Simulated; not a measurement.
# Ir4, a composed functional: a self-consistent calculation at fixed positions

Program: an electronic-structure code (development build), plane waves with its own PAW datasets. The cell is a known structure type with other elements put in, then strained and with its atoms displaced. It was generated, and needn't be a real material.

## Input

Lengths are in Å, energies in eV and positions fractional. Keys for the starting density, mixing and convergence are left out.

```yaml
crystal:
  lattice:
    - [1.96024, 3.409189, -0.008745]
    - [2.005949, -3.436194, 0.015194]
    - [-0.00644, 0.014125, -4.088991]
  atoms:
    - { symbol: Ir, position: [0.168838, 0.860371, 0.927853] }
    - { symbol: Ir, position: [0.345483, 0.635809, 0.434868] }
    - { symbol: Ir, position: [0.84336, 0.141918, 0.068991] }
    - { symbol: Ir, position: [0.669689, 0.36435, 0.576535] }
kpoints:
  mp_grid: { grid: [3, 3, 3], shift: [0, 0, 0] }
magnetization:
  spin_polarized: false
scf:
  occupations: { method: gaussian, width: 0.1015 }
hamiltonian:
  pseudopotentials: { kind: paw }
  xc:
    exchange: pbe
    correlation: pbe
    exx: [{ coeff: 0.394, omega: 0.996 }, { coeff: 0.053 }]
basis:
  ecutwfc: 420
```

## Result

The hybrid ran on the mesh above. Its free energy and density were then corrected to a 5×5×5 mesh, by adding the change that a PBE run showed between the two meshes.

- Free energy: -47743.0612 eV per cell, -11935.7653 eV per atom (its zero depends on the PAW datasets)
- Valence electrons: 68
- k-points at the start of the run: 14
- Spin: not polarised

Electrons near each atom are the smooth valence density's integral over a sphere (radii in Å: Ir 1.40). The spheres may overlap, only waves up to 11 Å⁻¹ are summed, and the values aren't ionic charges.

| Atom | Electrons |
|---|---|
| Ir 1 | 17.15 |
| Ir 2 | 17.14 |
| Ir 3 | 17.12 |
| Ir 4 | 17.20 |

Long-wave Fourier components of the smooth valence density, as its integral over the cell times exp(-iG·r), in electrons:

| h k l | d, Å | Re | Im |
|---|---|---|---|
| 0 0 1 | 4.089 | 0.04 | 1.04 |
| 0 1 0 | 3.452 | -0.54 | -0.09 |
| 1 -1 0 | 3.422 | -13.9 | 0.54 |
| 1 0 0 | 3.412 | -0.07 | 0.11 |
| 0 1 -1 | 2.646 | 20.3 | -0.10 |
| 1 -1 1 | 2.633 | 13.5 | -1.01 |
| 0 1 1 | 2.630 | 19.9 | -0.56 |
| 1 0 1 | 2.620 | 16.1 | -0.55 |
| 1 0 -1 | 2.619 | 16.1 | -0.25 |
| 1 -1 -1 | 2.615 | -14.5 | 0.52 |
| 0 0 2 | 2.045 | 14.9 | -0.39 |
| 1 -2 0 | 1.989 | -0.29 | -0.23 |
| 1 1 0 | 1.983 | 22.1 | -1.04 |
| 2 -1 0 | 1.966 | -0.11 | -0.27 |

This state isn't known to be the ground state.
